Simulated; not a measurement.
# B4F8, a composed functional: a self-consistent calculation at fixed positions

Program: an electronic-structure code (development build), plane waves with its own PAW datasets. The cell is strained, with displaced atoms. It was generated, and needn't be a real material.

## Input

Lengths are in Å, energies in eV and positions fractional. Keys for the starting density, mixing and convergence are left out.

```yaml
crystal:
  lattice:
    - [5.475101, 0.036255, 0.076936]
    - [0.043154, 6.326103, -0.088111]
    - [-0.976389, -0.070478, 4.751267]
  atoms:
    - { symbol: B, position: [0.610301, 0.067761, 0.478955] }
    - { symbol: B, position: [0.875627, 0.564755, 0.021947] }
    - { symbol: B, position: [0.375507, 0.91983, 0.501078] }
    - { symbol: B, position: [0.110625, 0.430599, 0.994069] }
    - { symbol: F, position: [0.735255, 0.181868, 0.688473] }
    - { symbol: F, position: [0.789804, 0.72564, 0.817481] }
    - { symbol: F, position: [0.277436, 0.796461, 0.328057] }
    - { symbol: F, position: [0.215569, 0.295743, 0.178875] }
    - { symbol: F, position: [0.736399, 0.019687, 0.312229] }
    - { symbol: F, position: [0.733088, 0.531292, 0.194423] }
    - { symbol: F, position: [0.270541, 0.967996, 0.716754] }
    - { symbol: F, position: [0.22205, 0.470149, 0.75491] }
kpoints:
  mp_grid: { grid: [4, 3, 4], shift: [0.5, 0.5, 0.5] }
magnetization:
  spin_polarized: false
scf:
  occupations: { method: fermi_dirac }
  lower_state_search: "off"
hamiltonian:
  pseudopotentials: { kind: paw }
  xc: { exchange: b88, correlation: lyp }
basis:
  ecutwfc: 420
```

## Result

- Free energy: -7116.8022 eV per cell, -593.0668 eV per atom (its zero depends on the PAW datasets)
- Energy extrapolated to zero smearing: -7116.8022 eV per cell
- Valence electrons: 68
- k-points at the start of the run: 24
- Spin: not polarised

Electrons near each atom are the smooth valence density's integral over a sphere (radii in Å: B 1.15, F 0.96). The spheres may overlap, only waves up to 11 Å⁻¹ are summed, and the values aren't ionic charges.

| Atom | Electrons |
|---|---|
| B 1 | 6.30 |
| B 2 | 5.04 |
| B 3 | 6.34 |
| B 4 | 4.87 |
| F 5 | 6.86 |
| F 6 | 6.75 |
| F 7 | 6.96 |
| F 8 | 6.84 |
| F 9 | 6.96 |
| F 10 | 6.86 |
| F 11 | 6.86 |
| F 12 | 6.75 |

Long-wave Fourier components of the smooth valence density, as its integral over the cell times exp(-iG·r), in electrons:

| h k l | d, Å | Re | Im |
|---|---|---|---|
| 0 1 0 | 6.324 | 1.84 | 1.18 |
| 1 0 0 | 5.378 | 0.32 | 0.11 |
| 0 0 1 | 4.763 | -1.45 | 0.83 |
| 1 1 0 | 4.113 | -8.28 | 0.70 |
| 1 -1 0 | 4.081 | -7.19 | 2.24 |
| 1 0 -1 | 3.952 | 5.15 | -0.57 |
| 0 1 -1 | 3.856 | -14.4 | -1.74 |
| 0 1 1 | 3.755 | -14.4 | 0.91 |
| 1 1 -1 | 3.395 | -6.11 | -1.21 |
| 1 -1 -1 | 3.309 | 10.1 | -1.11 |
| 1 0 1 | 3.274 | 7.85 | 3.24 |
| 0 2 0 | 3.162 | 6.26 | 1.11 |
| 1 -1 1 | 2.925 | 12.8 | -4.26 |
| 1 1 1 | 2.891 | -14.7 | -3.09 |

This state isn't known to be the ground state.
